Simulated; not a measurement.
# Sn2CeAg2, a composed functional: a self-consistent calculation at fixed positions

Program: an electronic-structure code (development build), plane waves with its own PAW datasets. The cell is a known structure type with other elements put in, then strained and with its atoms displaced. It was generated, and needn't be a real material.

## Input

Lengths are in Å, energies in eV and positions fractional. Keys for the starting density, mixing and convergence are left out.

```yaml
crystal:
  lattice:
    - [0.059558, 4.340302, -0.084448]
    - [4.617171, 0.059558, -0.142419]
    - [2.520197, 2.307749, -6.059613]
  atoms:
    - { symbol: Sn, position: [0.389156, 0.393332, 0.19294] }
    - { symbol: Sn, position: [0.644267, 0.694706, 0.773008] }
    - { symbol: Ce, position: [0.010386, 0.965183, 0.965084] }
    - { symbol: Ag, position: [0.707667, 0.284734, 0.493695] }
    - { symbol: Ag, position: [0.237144, 0.773911, 0.501643] }
kpoints:
  mp_grid: { grid: [5, 4, 3], shift: [0.0, 0.0, 0.0] }
magnetization:
  spin_polarized: false
scf:
  occupations: { method: tetrahedron }
  lower_state_search: "off"
hamiltonian:
  pseudopotentials: { kind: paw }
  xc: { exchange: pbe, correlation: none }
basis:
  ecutwfc: 420
```

## Result

- Free energy: -33433.1068 eV per cell, -6686.6214 eV per atom (its zero depends on the PAW datasets)
- Valence electrons: 78
- k-points at the start of the run: 31
- Spin: not polarised

Electrons near each atom are the smooth valence density's integral over a sphere (radii in Å: Sn 1.40, Ce 1.40, Ag 1.40). The spheres may overlap, only waves up to 11 Å⁻¹ are summed, and the values aren't ionic charges.

| Atom | Electrons |
|---|---|
| Sn 1 | 12.50 |
| Sn 2 | 12.65 |
| Ce 3 | 9.33 |
| Ag 4 | 18.14 |
| Ag 5 | 18.16 |

Long-wave Fourier components of the smooth valence density, as its integral over the cell times exp(-iG·r), in electrons:

| h k l | d, Å | Re | Im |
|---|---|---|---|
| 0 0 1 | 5.935 | -19.1 | 2.11 |
| 0 1 1 | 4.388 | -12.6 | 6.47 |
| 0 1 0 | 4.212 | -5.81 | 5.09 |
| 1 0 1 | 4.122 | -7.50 | 1.69 |
| 1 0 0 | 4.027 | -10.0 | 0.54 |
| 1 1 1 | 3.199 | -6.64 | -2.50 |
| 1 -1 0 | 3.120 | -3.15 | -7.56 |
| 0 1 2 | 3.096 | 6.17 | 2.81 |
| 1 0 2 | 2.977 | 4.91 | 1.42 |
| 0 0 2 | 2.967 | 15.1 | -0.39 |
| 0 1 -1 | 2.916 | 15.2 | -4.07 |
| 1 1 2 | 2.901 | 37.8 | 1.18 |
| 1 0 -1 | 2.871 | 13.7 | -2.64 |
| 1 -1 -1 | 2.779 | 31.6 | 6.45 |

This state isn't known to be the ground state.
